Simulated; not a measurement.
# AuLi, a composed functional: a self-consistent calculation at fixed positions

Program: an electronic-structure code (development build), plane waves with its own PAW datasets. The cell is a known structure type with other elements put in, then strained and with its atoms displaced. It was generated, and needn't be a real material.

## Input

Lengths are in Å, energies in eV and positions fractional. Keys for the starting density, mixing and convergence are left out.

```yaml
crystal:
  lattice:
    - [2.820698, 0.029931, -0.072847]
    - [-1.384428, 2.534582, 0.061754]
    - [-0.111932, 0.044943, 4.412582]
  atoms:
    - { symbol: Au, position: [0.340865, 0.656628, 0.505841] }
    - { symbol: Li, position: [0.966173, 0.988711, 0.988627] }
kpoints:
  mp_grid: { grid: [7, 7, 4], shift: [0.5, 0.5, 0.0] }
magnetization:
  spin_polarized: false
scf:
  occupations: { method: fermi_dirac }
  lower_state_search: "off"
hamiltonian:
  pseudopotentials: { kind: paw }
  xc: { exchange: slater, correlation: pbe }
basis:
  ecutwfc: 420
```

## Result

- Free energy: -12971.8440 eV per cell, -6485.9220 eV per atom (its zero depends on the PAW datasets)
- Energy extrapolated to zero smearing: -12971.8287 eV per cell
- Valence electrons: 22
- k-points at the start of the run: 99
- Spin: not polarised

Electrons near each atom are the smooth valence density's integral over a sphere (radii in Å: Au 1.40, Li 1.40). The spheres may overlap, only waves up to 11 Å⁻¹ are summed, and the values aren't ionic charges.

| Atom | Electrons |
|---|---|
| Au 1 | 17.80 |
| Li 2 | 2.85 |

Long-wave Fourier components of the smooth valence density, as its integral over the cell times exp(-iG·r), in electrons:

| h k l | d, Å | Re | Im |
|---|---|---|---|
| 0 0 1 | 4.407 | -12.8 | 0.72 |
| 0 1 0 | 2.549 | -3.75 | 8.31 |
| 1 0 0 | 2.489 | -3.54 | -7.69 |
| 1 -1 0 | 2.444 | -2.11 | 8.80 |
| 0 1 1 | 2.227 | 5.87 | -6.83 |
| 0 0 2 | 2.204 | 9.60 | -0.38 |
| 1 0 -1 | 2.200 | 5.69 | 7.23 |
| 1 -1 -1 | 2.188 | 5.07 | -7.16 |
| 0 1 -1 | 2.187 | 6.26 | -6.55 |
| 1 0 1 | 2.135 | 5.92 | 6.83 |
| 1 -1 1 | 2.089 | 4.24 | -6.68 |
| 0 1 2 | 1.685 | -1.16 | 4.66 |
| 1 -1 -2 | 1.683 | -1.01 | 4.44 |
| 1 0 -2 | 1.679 | -1.05 | -4.31 |

This state isn't known to be the ground state.
